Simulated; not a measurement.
# F6Rb2KCr, PBE: a self-consistent calculation at fixed positions

Program: an electronic-structure code (development build), plane waves with its own PAW datasets. The cell matches entry 1532268 of the Crystallography Open Database, at 1.045 times its volume per atom.

## Input

Lengths are in Å, energies in eV and positions fractional. Keys for the starting density, mixing and convergence are left out.

```yaml
crystal:
  lattice:
    - [0.0, 4.474065, 4.474065]
    - [4.474065, 0.0, 4.474065]
    - [4.474065, 4.474065, 0.0]
  atoms:
    - { symbol: F, position: [0.78, 0.22, 0.22] }
    - { symbol: F, position: [0.22, 0.78, 0.22] }
    - { symbol: F, position: [0.22, 0.78, 0.78] }
    - { symbol: F, position: [0.78, 0.22, 0.78] }
    - { symbol: F, position: [0.22, 0.22, 0.78] }
    - { symbol: F, position: [0.78, 0.78, 0.22] }
    - { symbol: Rb, position: [0.25, 0.25, 0.25] }
    - { symbol: Rb, position: [0.75, 0.75, 0.75] }
    - { symbol: K, position: [0.5, 0.5, 0.5] }
    - { symbol: Cr, position: [0.0, 0.0, 0.0] }
kpoints:
  mp_grid: { grid: [4, 4, 4], shift: [0.0, 0.0, 0.0] }
magnetization:
  spin_polarized: false
scf:
  occupations: { method: fermi_dirac }
  lower_state_search: "off"
hamiltonian:
  pseudopotentials: { kind: paw }
  xc: pbe
basis:
  ecutwfc: 420
```

## Result

- Free energy: -16309.9811 eV per cell, -1630.9981 eV per atom (its zero depends on the PAW datasets)
- Energy extrapolated to zero smearing: -16309.7749 eV per cell
- Valence electrons: 83
- k-points at the start of the run: 8
- Spin: not polarised

Electrons near each atom are the smooth valence density's integral over a sphere (radii in Å: F 0.96, Rb 1.40, K 1.40, Cr 1.40). The spheres may overlap, only waves up to 11 Å⁻¹ are summed, and the values aren't ionic charges.

| Atom | Electrons |
|---|---|
| F 1 | 6.70 |
| F 2 | 6.70 |
| F 3 | 6.70 |
| F 4 | 6.70 |
| F 5 | 6.70 |
| F 6 | 6.70 |
| Rb 7 | 7.44 |
| Rb 8 | 7.44 |
| K 9 | 7.94 |
| Cr 10 | 13.86 |

Long-wave Fourier components of the smooth valence density, as its integral over the cell times exp(-iG·r), in electrons:

| h k l | d, Å | Re | Im |
|---|---|---|---|
| 0 0 1 | 5.166 | 12.0 | 0.00 |
| 0 1 0 | 5.166 | 12.0 | 0.00 |
| 1 0 0 | 5.166 | 12.0 | 0.00 |
| 1 1 1 | 5.166 | 12.0 | 0.00 |
| 0 1 1 | 4.474 | 19.4 | 0.00 |
| 1 0 1 | 4.474 | 19.4 | 0.00 |
| 1 1 0 | 4.474 | 19.4 | 0.00 |
| 0 1 -1 | 3.164 | 14.0 | 0.00 |
| 1 0 -1 | 3.164 | 14.0 | 0.00 |
| 1 1 2 | 3.164 | 14.0 | 0.00 |
| 1 -1 0 | 3.164 | 14.0 | 0.00 |
| 1 2 1 | 3.164 | 14.0 | 0.00 |
| 2 1 1 | 3.164 | 14.0 | 0.00 |
| 0 1 2 | 2.698 | 2.33 | 0.00 |

This state isn't known to be the ground state.
